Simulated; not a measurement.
# Ca2Ti2Si2O10, r2SCAN +U: a self-consistent calculation at fixed positions

Program: an electronic-structure code (development build), plane waves with its own PAW datasets. The cell is a slab in vacuum. It was generated, and needn't be a real material.

## Input

Lengths are in Å, energies in eV and positions fractional. Keys for the starting density, mixing and convergence are left out.

```yaml
crystal:
  lattice:
    - [5.549847, 0.0, 0.0]
    - [1.741319, 6.941319, 0.0]
    - [0.0, 0.0, 20.8957585]
  atoms:
    - { symbol: Ca, position: [0.38284, 0.966029, 0.58084679] }
    - { symbol: Ca, position: [0.268282, 0.295986, 0.42210363] }
    - { symbol: Ti, position: [0.830662, 0.652356, 0.5015707] }
    - { symbol: Ti, position: [0.840714, 0.127505, 0.49818533] }
    - { symbol: Si, position: [0.411146, 0.447588, 0.57880329] }
    - { symbol: Si, position: [0.258634, 0.784774, 0.42295334] }
    - { symbol: O, position: [0.908182, 0.3752, 0.47887844] }
    - { symbol: O, position: [0.741347, 0.893696, 0.51524427] }
    - { symbol: O, position: [0.702824, 0.133361, 0.40678112] }
    - { symbol: O, position: [0.12698, 0.583109, 0.56211367] }
    - { symbol: O, position: [0.952, 0.131574, 0.59321888] }
    - { symbol: O, position: [0.542724, 0.646414, 0.44154765] }
    - { symbol: O, position: [0.063863, 0.661142, 0.42075587] }
    - { symbol: O, position: [0.176951, 0.977302, 0.47347985] }
    - { symbol: O, position: [0.616309, 0.579452, 0.57500989] }
    - { symbol: O, position: [0.477665, 0.277932, 0.52634769] }
kpoints:
  mp_grid: { grid: [4, 3, 1], shift: [0.0, 0.5, 0.0] }
magnetization:
  spin_polarized: false
scf:
  occupations: { method: gaussian, width: 0.073 }
  lower_state_search: "off"
hamiltonian:
  pseudopotentials: { kind: paw }
  xc: r2scan
  hubbard:
    projectors: all-electron-ortho-atomic
    sites: [{ species: Ti, l: d, u_eff: 5.09 }]
efield:
  axis: 3
  dipole_correction: true
basis:
  ecutwfc: 500
```

## Result

- Free energy: -15620.5483 eV per cell, -976.2843 eV per atom (its zero depends on the PAW datasets)
- Energy extrapolated to zero smearing: -15620.5441 eV per cell
- Valence electrons: 112
- k-points at the start of the run: 7
- Spin: not polarised

Electrons near each atom are the smooth valence density's integral over a sphere (radii in Å: Ca 1.40, Ti 1.40, Si 1.40, O 0.95). The spheres may overlap, only waves up to 11 Å⁻¹ are summed, and the values aren't ionic charges.

| Atom | Electrons |
|---|---|
| Ca 1 | 8.33 |
| Ca 2 | 8.39 |
| Ti 3 | 11.78 |
| Ti 4 | 11.42 |
| Si 5 | 5.75 |
| Si 6 | 5.75 |
| O 7 | 5.76 |
| O 8 | 5.91 |
| O 9 | 5.53 |
| O 10 | 5.77 |
| O 11 | 5.53 |
| O 12 | 5.74 |
| O 13 | 5.86 |
| O 14 | 5.82 |
| O 15 | 5.79 |
| O 16 | 5.85 |

Eigenvalues of the Hubbard occupation matrices (for one spin):

- Ti 3 3d: 0.09 0.16 0.20 0.21 0.32
- Ti 4 3d: 0.11 0.14 0.17 0.25 0.33

Long-wave Fourier components of the smooth valence density, as the integral over the cell of the density times exp(-iG·r), in electrons:

| h k l | d, Å | Re | Im |
|---|---|---|---|
| 0 0 1 | 20.896 | -103 | -0.07 |
| 0 0 2 | 10.448 | 79.2 | 0.22 |
| 0 0 3 | 6.965 | -48.0 | -0.50 |
| 0 1 0 | 6.941 | 1.31 | -2.42 |
| 0 1 1 | 6.587 | -2.21 | 3.50 |
| 0 1 -1 | 6.587 | 0.27 | 0.05 |
| 0 1 2 | 5.782 | 2.44 | -3.09 |
| 0 1 -2 | 5.782 | -1.96 | 2.66 |
| 1 0 0 | 5.383 | 6.01 | 9.51 |
| 0 0 4 | 5.224 | 18.4 | 0.84 |
| 1 0 1 | 5.213 | -7.05 | -12.1 |
| 1 0 -1 | 5.213 | -5.38 | -8.25 |
| 0 1 3 | 4.917 | -2.46 | 1.70 |
| 0 1 -3 | 4.917 | 2.74 | -4.36 |

This state isn't known to be the ground state.
